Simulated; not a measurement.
# PdMn3N, a composed functional: a self-consistent calculation at fixed positions

Program: an electronic-structure code (development build), plane waves with its own PAW datasets. The cell matches entry 1009045 of the Crystallography Open Database, at 0.978 times its volume per atom.

## Input

Lengths are in Å, energies in eV and positions fractional. Keys for the starting density, mixing and convergence are left out.

```yaml
crystal:
  lattice:
    - [3.949386, 0.0, 0.0]
    - [0.0, 3.949386, 0.0]
    - [0.0, 0.0, 3.949386]
  atoms:
    - { symbol: Pd, position: [0.0, 0.0, 0.0], spin: 1.0 }
    - { symbol: Mn, position: [0.0, 0.5, 0.5], spin: -4.5 }
    - { symbol: Mn, position: [0.5, 0.0, 0.5], spin: 4.5 }
    - { symbol: Mn, position: [0.5, 0.5, 0.0], spin: -4.5 }
    - { symbol: "N", position: [0.5, 0.5, 0.5] }
kpoints:
  mp_grid: { grid: [5, 5, 5], shift: [0, 0, 0] }
magnetization:
  spin_polarized: true
scf:
  occupations: { method: fermi_dirac }
hamiltonian:
  pseudopotentials: { kind: paw }
  xc: { preset: r2scan0, exx: 0.37 }
basis:
  ecutwfc: 500
```

## Result

- Free energy: -19077.5001 eV per cell, -3815.5000 eV per atom (its zero depends on the PAW datasets)
- Energy extrapolated to zero smearing: -19077.4972 eV per cell
- Valence electrons: 68
- k-points at the start of the run: 18
- Spin: collinear
- Total spin moment of the cell: about -4.0 μB

Electrons near each atom are the smooth valence density's integral over a sphere (radii in Å: Pd 1.40, Mn 1.40, N 1.02). The spheres may overlap, only waves up to 11 Å⁻¹ are summed, and the values aren't ionic charges. The spin moments are the program's own, from other spheres that don't overlap.

| Atom | Electrons | Spin moment, μB |
|---|---|---|
| Pd 1 | 17.57 | -0.03 |
| Mn 2 | 14.69 | -3.74 |
| Mn 3 | 14.71 | 3.75 |
| Mn 4 | 14.69 | -3.74 |
| N 5 | 5.27 | 0.06 |

Long-wave Fourier components of the smooth valence density, as its integral over the cell times exp(-iG·r), in electrons:

| h k l | d, Å | Re | Im |
|---|---|---|---|
| 0 0 1 | 3.949 | -1.93 | 0.00 |
| 0 1 0 | 3.949 | -1.88 | 0.00 |
| 1 0 0 | 3.949 | -1.93 | 0.00 |
| 0 1 1 | 2.793 | 4.40 | 0.00 |
| 0 1 -1 | 2.793 | 4.40 | 0.00 |
| 1 0 1 | 2.793 | 4.41 | 0.00 |
| 1 0 -1 | 2.793 | 4.41 | 0.00 |
| 1 1 0 | 2.793 | 4.40 | 0.00 |
| 1 -1 0 | 2.793 | 4.40 | 0.00 |
| 1 1 1 | 2.280 | 31.7 | 0.00 |
| 1 1 -1 | 2.280 | 31.7 | 0.00 |
| 1 -1 1 | 2.280 | 31.7 | 0.00 |
| 1 -1 -1 | 2.280 | 31.7 | 0.00 |
| 0 0 2 | 1.975 | 31.8 | 0.00 |

This state isn't known to be the ground state.
